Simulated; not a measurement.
# Mn2Br5ClCs2, a composed functional: a self-consistent calculation at fixed positions

Program: an electronic-structure code (development build), plane waves with its own PAW datasets. The cell is a crystal's, with a point defect. It was generated, and needn't be a real material.

## Input

Lengths are in Å, energies in eV and positions fractional. Keys for the starting density, mixing and convergence are left out.

```yaml
crystal:
  lattice:
    - [3.813593, 6.596633, -0.007163]
    - [-3.849109, 6.617138, -0.007838]
    - [0.000578, -0.007411, 6.525605]
  atoms:
    - { symbol: Mn, position: [0.004191, 0.000862, 0.016365] }
    - { symbol: Mn, position: [0.974217, 0.997183, 0.513191] }
    - { symbol: Br, position: [0.159628, 0.146609, 0.240832] }
    - { symbol: Br, position: [0.821792, 0.356913, 0.741663] }
    - { symbol: Br, position: [0.711869, 0.125781, 0.25838] }
    - { symbol: Br, position: [0.856941, 0.811469, 0.75013] }
    - { symbol: Br, position: [0.206268, 0.675394, 0.284466] }
    - { symbol: Cl, position: [0.282649, 0.858502, 0.74529] }
    - { symbol: Cs, position: [0.286872, 0.368623, 0.73037] }
    - { symbol: Cs, position: [0.621781, 0.71504, 0.230338] }
kpoints:
  mp_grid: { grid: [3, 3, 3], shift: [0.0, 0.0, 0.0] }
magnetization:
  spin_polarized: false
scf:
  occupations: { method: fermi_dirac }
  lower_state_search: "off"
hamiltonian:
  pseudopotentials: { kind: paw }
  xc:
    exchange: { pbe: { weight: 1.0, kappa: 1.262, mu: 0.2152 } }
    correlation: lyp
total_charge: 2
basis:
  ecutwfc: 420
```

## Result

- Free energy: -34165.8509 eV per cell, -3416.5851 eV per atom (its zero depends on the PAW datasets)
- Energy extrapolated to zero smearing: -34165.5779 eV per cell
- Valence electrons: 88
- k-points at the start of the run: 14
- Spin: not polarised

Electrons near each atom are the smooth valence density's integral over a sphere (radii in Å: Mn 1.40, Br 1.40, Cl 1.28, Cs 1.40). The spheres may overlap, only waves up to 11 Å⁻¹ are summed, and the values aren't ionic charges.

| Atom | Electrons |
|---|---|
| Mn 1 | 13.92 |
| Mn 2 | 13.99 |
| Br 3 | 5.98 |
| Br 4 | 5.90 |
| Br 5 | 6.03 |
| Br 6 | 5.96 |
| Br 7 | 5.95 |
| Cl 8 | 6.10 |
| Cs 9 | 6.65 |
| Cs 10 | 6.65 |

Long-wave Fourier components of the smooth valence density, as its integral over the cell times exp(-iG·r), in electrons:

| h k l | d, Å | Re | Im |
|---|---|---|---|
| 0 1 0 | 6.644 | 28.3 | 3.85 |
| 1 0 0 | 6.613 | 28.7 | -1.15 |
| 1 1 0 | 6.607 | 28.3 | 0.28 |
| 0 0 1 | 6.526 | -1.72 | 0.23 |
| 0 1 -1 | 4.659 | -0.73 | 4.73 |
| 0 1 1 | 4.653 | 2.34 | -4.82 |
| 1 1 -1 | 4.648 | 1.39 | -2.85 |
| 1 0 -1 | 4.647 | -2.30 | -4.41 |
| 1 0 1 | 4.643 | 1.60 | 2.83 |
| 1 1 1 | 4.638 | -3.41 | -6.31 |
| 1 -1 0 | 3.831 | 23.0 | 4.51 |
| 1 2 0 | 3.828 | 24.3 | 1.31 |
| 2 1 0 | 3.810 | 22.4 | 2.77 |
| 0 2 0 | 3.322 | 11.3 | 2.65 |

This state isn't known to be the ground state.
